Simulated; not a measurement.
# Na2Sc2Se4, r2SCAN: a self-consistent calculation at fixed positions

Program: an electronic-structure code (development build), plane waves with its own PAW datasets. The cell is strained, with displaced atoms. It was generated, and needn't be a real material.

## Input

Lengths are in Å, energies in eV and positions fractional. Keys for the starting density, mixing and convergence are left out.

```yaml
crystal:
  lattice:
    - [6.09909, 3.510773, 0.006893]
    - [-2.033019, 3.510753, 0.016705]
    - [2.024389, 1.199246, 7.107511]
  atoms:
    - { symbol: Na, position: [0.98719, 0.999344, 0.009851] }
    - { symbol: Na, position: [0.515726, 0.482486, 0.997058] }
    - { symbol: Sc, position: [0.014715, 0.521985, 0.483924] }
    - { symbol: Sc, position: [0.479765, 0.057189, 0.495931] }
    - { symbol: Se, position: [0.253566, 0.53756, 0.711729] }
    - { symbol: Se, position: [0.73698, 0.979654, 0.702714] }
    - { symbol: Se, position: [0.224406, 0.002344, 0.275381] }
    - { symbol: Se, position: [0.748902, 0.532723, 0.294761] }
kpoints:
  mp_grid: { grid: [3, 5, 3], shift: [0.5, 0.5, 0.5] }
magnetization:
  spin_polarized: false
scf:
  occupations: { method: cold, width: 0.1321 }
  lower_state_search: "off"
hamiltonian:
  pseudopotentials: { kind: paw }
  xc: r2scan
basis:
  ecutwfc: 500
```

## Result

- Free energy: -29185.0789 eV per cell, -3648.1349 eV per atom (its zero depends on the PAW datasets)
- Energy extrapolated to zero smearing: -29185.0789 eV per cell
- Valence electrons: 104
- k-points at the start of the run: 23
- Spin: not polarised

Electrons near each atom are the smooth valence density's integral over a sphere (radii in Å: Na 1.40, Sc 1.40, Se 1.40). The spheres may overlap, only waves up to 11 Å⁻¹ are summed, and the values aren't ionic charges.

| Atom | Electrons |
|---|---|
| Na 1 | 8.18 |
| Na 2 | 8.19 |
| Sc 3 | 9.37 |
| Sc 4 | 9.31 |
| Se 5 | 15.10 |
| Se 6 | 15.07 |
| Se 7 | 15.14 |
| Se 8 | 15.12 |

Long-wave Fourier components of the smooth valence density, as its integral over the cell times exp(-iG·r), in electrons:

| h k l | d, Å | Re | Im |
|---|---|---|---|
| 0 0 1 | 7.105 | -17.0 | -1.83 |
| 1 0 0 | 6.679 | 0.78 | -0.37 |
| 1 0 1 | 5.878 | 0.05 | -4.06 |
| 1 0 -1 | 4.244 | 0.10 | 5.29 |
| 0 1 0 | 4.057 | 0.14 | 4.69 |
| 1 0 2 | 3.649 | -2.22 | 2.74 |
| 0 0 2 | 3.553 | -14.5 | -0.97 |
| 0 1 1 | 3.536 | -0.92 | -1.56 |
| 0 1 -1 | 3.510 | 3.00 | -0.48 |
| 1 -1 0 | 3.475 | 3.40 | -4.34 |
| 2 0 1 | 3.473 | 9.19 | -0.98 |
| 1 1 0 | 3.459 | 0.45 | 3.55 |
| 1 1 1 | 3.342 | -16.9 | -1.85 |
| 2 0 0 | 3.339 | -19.3 | -5.06 |

This state isn't known to be the ground state.
